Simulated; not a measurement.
# S4Ga2Cd, PBE: a self-consistent calculation at fixed positions

Program: an electronic-structure code (development build), plane waves with its own PAW datasets. The cell is a known structure type with other elements put in, then strained and with its atoms displaced. It was generated, and needn't be a real material.

## Input

Lengths are in Å, energies in eV and positions fractional. Keys for the starting density, mixing and convergence are left out.

```yaml
crystal:
  lattice:
    - [0.012401, 5.495058, -0.002892]
    - [5.49744, 0.012401, 0.00991]
    - [2.745662, 2.756431, -5.176723]
  atoms:
    - { symbol: S, position: [0.386046, 0.371961, 0.744899] }
    - { symbol: S, position: [0.617818, 0.126225, 0.26033] }
    - { symbol: S, position: [0.865951, 0.886843, 0.733928] }
    - { symbol: S, position: [0.111082, 0.606384, 0.265221] }
    - { symbol: Ga, position: [0.750109, 0.25958, 0.49541] }
    - { symbol: Ga, position: [0.487784, 0.489307, 0.006308] }
    - { symbol: Cd, position: [0.996788, 0.992888, 0.006346] }
kpoints:
  mp_grid: { grid: [4, 4, 4], shift: [0.0, 0.0, 0.5] }
magnetization:
  spin_polarized: false
scf:
  occupations: { method: gaussian, width: 0.0278 }
  lower_state_search: "off"
hamiltonian:
  pseudopotentials: { kind: paw }
  xc: pbe
basis:
  ecutwfc: 420
```

## Result

- Free energy: -19433.0449 eV per cell, -2776.1493 eV per atom (its zero depends on the PAW datasets)
- Energy extrapolated to zero smearing: -19433.0449 eV per cell
- Valence electrons: 70
- k-points at the start of the run: 32
- Spin: not polarised

Electrons near each atom are the smooth valence density's integral over a sphere (radii in Å: S 1.32, Ga 1.40, Cd 1.40). The spheres may overlap, only waves up to 11 Å⁻¹ are summed, and the values aren't ionic charges.

| Atom | Electrons |
|---|---|
| S 1 | 5.45 |
| S 2 | 5.43 |
| S 3 | 5.39 |
| S 4 | 5.47 |
| Ga 5 | 12.49 |
| Ga 6 | 12.17 |
| Cd 7 | 19.05 |

Long-wave Fourier components of the smooth valence density, as the integral over the cell of the density times exp(-iG·r), in electrons:

| h k l | d, Å | Re | Im |
|---|---|---|---|
| 0 0 1 | 5.180 | 15.7 | -1.40 |
| 0 1 0 | 4.863 | 5.17 | -11.5 |
| 1 0 1 | 4.857 | 5.66 | -12.3 |
| 1 0 0 | 4.852 | 5.66 | 10.9 |
| 0 1 1 | 4.849 | 6.01 | 11.0 |
| 1 1 1 | 3.895 | 15.3 | 1.83 |
| 1 -1 0 | 3.878 | 15.3 | -0.81 |
| 1 1 0 | 3.116 | 31.6 | 12.9 |
| 1 1 2 | 3.111 | 32.5 | -10.9 |
| 1 -1 1 | 3.109 | 32.0 | 10.8 |
| 1 -1 -1 | 3.099 | 32.3 | -10.2 |
| 0 1 -1 | 2.929 | 5.17 | 8.37 |
| 1 0 2 | 2.925 | 4.41 | 7.59 |
| 1 0 -1 | 2.923 | 4.09 | -8.75 |

This state isn't known to be the ground state.
